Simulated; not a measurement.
# Zn2F4Si4Nd2Co4, PBE: a self-consistent calculation at fixed positions

Program: an electronic-structure code (development build), plane waves with its own PAW datasets. The cell is a stack of two films. It was generated, and needn't be a real material.

## Input

Lengths are in Å, energies in eV and positions fractional. Keys for the starting density, mixing and convergence are left out.

```yaml
crystal:
  lattice:
    - [4.324847, 0.06329, 0.02015]
    - [0.06329, 4.238388, -0.038673]
    - [0.060453, -0.116021, 13.200432]
  atoms:
    - { symbol: Zn, position: [0.684967, 0.863597, 0.203585] }
    - { symbol: Zn, position: [0.161002, 0.342061, 0.084798] }
    - { symbol: F, position: [0.964144, 0.149778, 0.219802] }
    - { symbol: F, position: [0.893088, 0.71231, 0.070015] }
    - { symbol: F, position: [0.402999, 0.538264, 0.226106] }
    - { symbol: F, position: [0.47169, 0.066087, 0.057362] }
    - { symbol: Si, position: [0.854372, 0.607829, 0.431466] }
    - { symbol: Si, position: [0.350215, 0.136997, 0.772403] }
    - { symbol: Si, position: [0.349854, 0.173349, 0.614168] }
    - { symbol: Si, position: [0.846378, 0.616955, 0.922456] }
    - { symbol: Nd, position: [0.368141, 0.164201, 0.363339] }
    - { symbol: Nd, position: [0.814736, 0.6715, 0.685822] }
    - { symbol: Co, position: [0.374057, 0.620411, 0.532569] }
    - { symbol: Co, position: [0.8398, 0.150271, 0.856067] }
    - { symbol: Co, position: [0.810629, 0.165227, 0.522577] }
    - { symbol: Co, position: [0.328454, 0.622211, 0.832495] }
kpoints:
  mp_grid: { grid: [4, 4, 2], shift: [0.0, 0.0, 0.0] }
magnetization:
  spin_polarized: false
scf:
  occupations: { method: fermi_dirac }
  lower_state_search: "off"
hamiltonian:
  pseudopotentials: { kind: paw }
  xc: pbe
basis:
  ecutwfc: 420
```

## Result

- Free energy: -47581.1524 eV per cell, -2973.8220 eV per atom (its zero depends on the PAW datasets)
- Energy extrapolated to zero smearing: -47580.5058 eV per cell
- Valence electrons: 164
- k-points at the start of the run: 20
- Spin: not polarised

Electrons near each atom are the smooth valence density's integral over a sphere (radii in Å: Zn 1.40, F 0.96, Si 1.40, Nd 1.40, Co 1.39). The spheres may overlap, only waves up to 11 Å⁻¹ are summed, and the values aren't ionic charges.

| Atom | Electrons |
|---|---|
| Zn 1 | 12.01 |
| Zn 2 | 11.64 |
| F 3 | 6.77 |
| F 4 | 6.74 |
| F 5 | 6.71 |
| F 6 | 6.71 |
| Si 7 | 3.43 |
| Si 8 | 3.97 |
| Si 9 | 3.90 |
| Si 10 | 3.59 |
| Nd 11 | 11.57 |
| Nd 12 | 11.61 |
| Co 13 | 16.85 |
| Co 14 | 16.83 |
| Co 15 | 16.85 |
| Co 16 | 16.88 |

Long-wave Fourier components of the smooth valence density, as its integral over the cell times exp(-iG·r), in electrons:

| h k l | d, Å | Re | Im |
|---|---|---|---|
| 0 0 1 | 13.198 | -2.20 | 5.88 |
| 0 0 2 | 6.599 | 2.37 | -5.26 |
| 0 0 3 | 4.399 | -45.8 | 7.52 |
| 1 0 0 | 4.323 | -5.74 | 5.59 |
| 0 1 0 | 4.237 | -2.64 | -5.69 |
| 1 0 1 | 4.120 | 6.67 | 2.69 |
| 1 0 -1 | 4.097 | 16.3 | -7.31 |
| 0 1 -1 | 4.055 | 11.6 | 12.1 |
| 0 1 1 | 4.013 | -6.41 | -10.4 |
| 1 0 2 | 3.632 | 7.72 | -6.16 |
| 1 0 -2 | 3.600 | -4.93 | 1.86 |
| 0 1 -2 | 3.595 | -12.4 | -15.9 |
| 0 1 2 | 3.536 | 8.96 | -6.64 |
| 0 0 4 | 3.300 | 1.12 | -31.0 |

This state isn't known to be the ground state.
